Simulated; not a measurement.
# Ca2Au2Si2In2Sb2, PBE: a self-consistent calculation at fixed positions

Program: an electronic-structure code (development build), plane waves with its own PAW datasets. The cell is a stack of two films. It was generated, and needn't be a real material.

## Input

Lengths are in Å, energies in eV and positions fractional. Keys for the starting density, mixing and convergence are left out.

```yaml
crystal:
  lattice:
    - [4.574309, 0.011729, 0.011921]
    - [0.016587, 6.362561, 0.011805]
    - [0.026738, 0.018723, 10.168992]
  atoms:
    - { symbol: Ca, position: [0.2339, 0.308854, 0.11684] }
    - { symbol: Ca, position: [0.724516, 0.808655, 0.318938] }
    - { symbol: Au, position: [0.749838, 0.582548, 0.098857] }
    - { symbol: Au, position: [0.299389, 0.070357, 0.352315] }
    - { symbol: Si, position: [0.294464, 0.855258, 0.112884] }
    - { symbol: Si, position: [0.812544, 0.352315, 0.308522] }
    - { symbol: In, position: [0.556964, 0.65428, 0.605096] }
    - { symbol: In, position: [0.098886, 0.11706, 0.844752] }
    - { symbol: Sb, position: [0.123417, 0.873724, 0.6006] }
    - { symbol: Sb, position: [0.543448, 0.312465, 0.842201] }
kpoints:
  mp_grid: { grid: [4, 3, 2], shift: [0.0, 0.5, 0.5] }
magnetization:
  spin_polarized: false
scf:
  occupations: { method: methfessel_paxton, width: 0.0922 }
  lower_state_search: "off"
hamiltonian:
  pseudopotentials: { kind: paw }
  xc: pbe
basis:
  ecutwfc: 420
```

## Result

- Free energy: -55366.1308 eV per cell, -5536.6131 eV per atom (its zero depends on the PAW datasets)
- Energy extrapolated to zero smearing: -55366.1304 eV per cell
- Valence electrons: 122
- k-points at the start of the run: 12
- Spin: not polarised

Electrons near each atom are the smooth valence density's integral over a sphere (radii in Å: Ca 1.40, Au 1.40, Si 1.40, In 1.40, Sb 1.40). The spheres may overlap, only waves up to 11 Å⁻¹ are summed, and the values aren't ionic charges.

| Atom | Electrons |
|---|---|
| Ca 1 | 8.63 |
| Ca 2 | 8.67 |
| Au 3 | 17.89 |
| Au 4 | 17.85 |
| Si 5 | 2.97 |
| Si 6 | 3.01 |
| In 7 | 11.53 |
| In 8 | 11.63 |
| Sb 9 | 13.25 |
| Sb 10 | 13.26 |

Long-wave Fourier components of the smooth valence density, as its integral over the cell times exp(-iG·r), in electrons:

| h k l | d, Å | Re | Im |
|---|---|---|---|
| 0 0 1 | 10.169 | 1.85 | -7.62 |
| 0 1 0 | 6.362 | 6.74 | 0.03 |
| 0 1 1 | 5.403 | -16.9 | -19.6 |
| 0 1 -1 | 5.385 | -27.3 | -20.0 |
| 0 0 2 | 5.084 | -7.58 | -3.29 |
| 1 0 0 | 4.574 | -9.03 | -6.69 |
| 1 0 1 | 4.180 | 6.09 | 12.6 |
| 1 0 -1 | 4.163 | -2.08 | 11.7 |
| 0 1 2 | 3.979 | 25.1 | 38.0 |
| 0 1 -2 | 3.965 | -41.7 | -15.8 |
| 1 1 0 | 3.723 | -6.29 | -30.6 |
| 1 -1 0 | 3.705 | 34.1 | -34.9 |
| 1 1 1 | 3.503 | -15.6 | 36.0 |
| 1 1 -1 | 3.489 | 2.21 | -30.5 |

This state isn't known to be the ground state.
